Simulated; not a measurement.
# MgPbLi2, r2SCAN with spin-orbit coupling: a self-consistent calculation at fixed positions

Program: an electronic-structure code (development build), plane waves with its own PAW datasets. The cell is strained, with displaced atoms. It was generated, and needn't be a real material.

## Input

Lengths are in Å, energies in eV and positions fractional. Keys for the starting density, mixing and convergence are left out.

```yaml
crystal:
  lattice:
    - [-0.20792, 3.413575, 3.573583]
    - [3.322218, -0.031176, 3.396839]
    - [3.320249, 3.234862, -0.029208]
  atoms:
    - { symbol: Mg, position: [0.994663, 0.043062, 0.962678] }
    - { symbol: Pb, position: [0.502714, 0.504399, 0.523556] }
    - { symbol: Li, position: [0.235819, 0.280888, 0.237224] }
    - { symbol: Li, position: [0.748608, 0.744402, 0.780898] }
kpoints:
  mp_grid: { grid: [4, 5, 5], shift: [0.0, 0.5, 0.0] }
magnetization:
  noncollinear: true
  spin_orbit: true
scf:
  occupations: { method: fermi_dirac, width: 0.0979 }
hamiltonian:
  pseudopotentials: { kind: paw_fr }
  xc: r2scan
basis:
  ecutwfc: 500
```

## Result

- Free energy: -14225.1899 eV per cell, -3556.2975 eV per atom (its zero depends on the PAW datasets)
- Energy extrapolated to zero smearing: -14225.1746 eV per cell
- Valence electrons: 30
- k-points at the start of the run: 51
- Spin: spinor wavefunctions, with every site's spin moment under 0.01 μB

Electrons near each atom are the smooth valence density's integral over a sphere (radii in Å: Mg 1.40, Pb 1.40, Li 1.40). The spheres may overlap, only waves up to 11 Å⁻¹ are summed, and the values aren't ionic charges.

| Atom | Electrons |
|---|---|
| Mg 1 | 8.79 |
| Pb 2 | 12.17 |
| Li 3 | 2.68 |
| Li 4 | 2.69 |

Long-wave Fourier components of the smooth valence density, as the integral over the cell of the density times exp(-iG·r), in electrons:

| h k l | d, Å | Re | Im |
|---|---|---|---|
| 1 0 0 | 4.165 | -1.79 | 0.45 |
| 0 1 0 | 3.895 | -2.44 | -1.80 |
| 0 0 1 | 3.881 | -1.18 | 3.20 |
| 1 1 1 | 3.842 | -1.72 | 1.81 |
| 1 1 0 | 3.493 | 12.0 | -2.04 |
| 0 1 1 | 3.416 | 11.9 | -1.22 |
| 1 0 1 | 3.333 | 11.5 | 0.62 |
| 1 0 -1 | 2.515 | 15.6 | -0.17 |
| 2 1 1 | 2.462 | 15.4 | -1.13 |
| 1 -1 0 | 2.461 | 15.2 | 2.41 |
| 1 2 1 | 2.375 | 14.7 | -3.45 |
| 0 1 -1 | 2.364 | 14.1 | -2.47 |
| 1 1 2 | 2.317 | 14.2 | -0.78 |
| 2 1 0 | 2.165 | 1.24 | -0.91 |

This state isn't known to be the ground state.
